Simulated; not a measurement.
# Ni2O4Ag4, PBE +U: a self-consistent calculation at fixed positions

Program: an electronic-structure code (development build), plane waves with its own PAW datasets. The cell matches entry 1509682 of the Crystallography Open Database, at 0.966 times its volume per atom.

## Input

Lengths are in Å, energies in eV and positions fractional. Keys for the starting density, mixing and convergence are left out.

```yaml
crystal:
  lattice:
    - [4.99044986, 0.0, 0.0]
    - [4.15871481, -1.44060592, -7.93773909]
    - [4.15871481, 1.44060592, -7.93773909]
  atoms:
    - { symbol: Ni, position: [0.0, 0.0, 0.0] }
    - { symbol: Ni, position: [0.5, 0.5, 0.5] }
    - { symbol: O, position: [0.45275, 0.93665, 0.93665] }
    - { symbol: O, position: [0.95275, 0.43665, 0.43665] }
    - { symbol: O, position: [0.04725, 0.56335, 0.56335] }
    - { symbol: O, position: [0.54725, 0.06335, 0.06335] }
    - { symbol: Ag, position: [0.470535, 0.320565, 0.320565] }
    - { symbol: Ag, position: [0.970535, 0.820565, 0.820565] }
    - { symbol: Ag, position: [0.029465, 0.179435, 0.179435] }
    - { symbol: Ag, position: [0.529465, 0.679435, 0.679435] }
kpoints:
  mp_grid: { grid: [4, 6, 6], shift: [0.5, 0.5, 0.5] }
magnetization:
  spin_polarized: true
scf:
  occupations: { method: gaussian, width: 0.123 }
hamiltonian:
  pseudopotentials: { kind: paw }
  xc: pbe
  hubbard:
    projectors: all-electron-ortho-atomic
    sites:
      - { species: Ni, l: d, u_eff: 4.65 }
      - { species: O, l: p, u_eff: 1.45 }
basis:
  ecutwfc: 420
```

## Result

- Free energy: -44299.2482 eV per cell, -4429.9248 eV per atom (its zero depends on the PAW datasets)
- Energy extrapolated to zero smearing: -44299.2368 eV per cell
- Valence electrons: 136
- k-points at the start of the run: 72 (the crystal's symmetry wasn't imposed)
- Spin: collinear
- Total spin moment of the cell: about 0.0 μB

Electrons near each atom are the smooth valence density's integral over a sphere (radii in Å: Ni 1.38, O 0.95, Ag 1.40). The spheres may overlap, only waves up to 11 Å⁻¹ are summed, and the values aren't ionic charges. The spin moments are the program's own, from other spheres that don't overlap.

| Atom | Electrons | Spin moment, μB |
|---|---|---|
| Ni 1 | 18.51 | -1.21 |
| Ni 2 | 18.51 | 1.21 |
| O 3 | 5.69 | -0.12 |
| O 4 | 5.69 | 0.12 |
| O 5 | 5.69 | 0.12 |
| O 6 | 5.69 | -0.12 |
| Ag 7 | 18.07 | -0.01 |
| Ag 8 | 18.07 | 0.01 |
| Ag 9 | 18.07 | 0.01 |
| Ag 10 | 18.07 | -0.01 |

Long-wave Fourier components of the smooth valence density, as the integral over the cell of the density times exp(-iG·r), in electrons:

| h k l | d, Å | Re | Im |
|---|---|---|---|
| 0 1 1 | 7.938 | 5.42 | 0.00 |
| 0 2 2 | 3.969 | 17.9 | 0.00 |
| 0 3 3 | 2.646 | 53.6 | 0.00 |
| 2 2 2 | 2.482 | 22.7 | 0.00 |
| 1 0 1 | 2.482 | 23.5 | 0.00 |
| 1 1 0 | 2.482 | 23.5 | 0.00 |
| 2 1 1 | 2.442 | -10.0 | 0.00 |
| 1 1 2 | 2.442 | -15.7 | 0.00 |
| 1 2 1 | 2.442 | -15.7 | 0.00 |
| 2 3 3 | 2.301 | 35.3 | 0.00 |
| 1 0 -1 | 2.301 | 32.3 | 0.00 |
| 1 -1 0 | 2.301 | 32.3 | 0.00 |
| 2 0 0 | 2.210 | 69.3 | 0.00 |
| 1 2 3 | 2.210 | 65.7 | 0.00 |

This state isn't known to be the ground state.
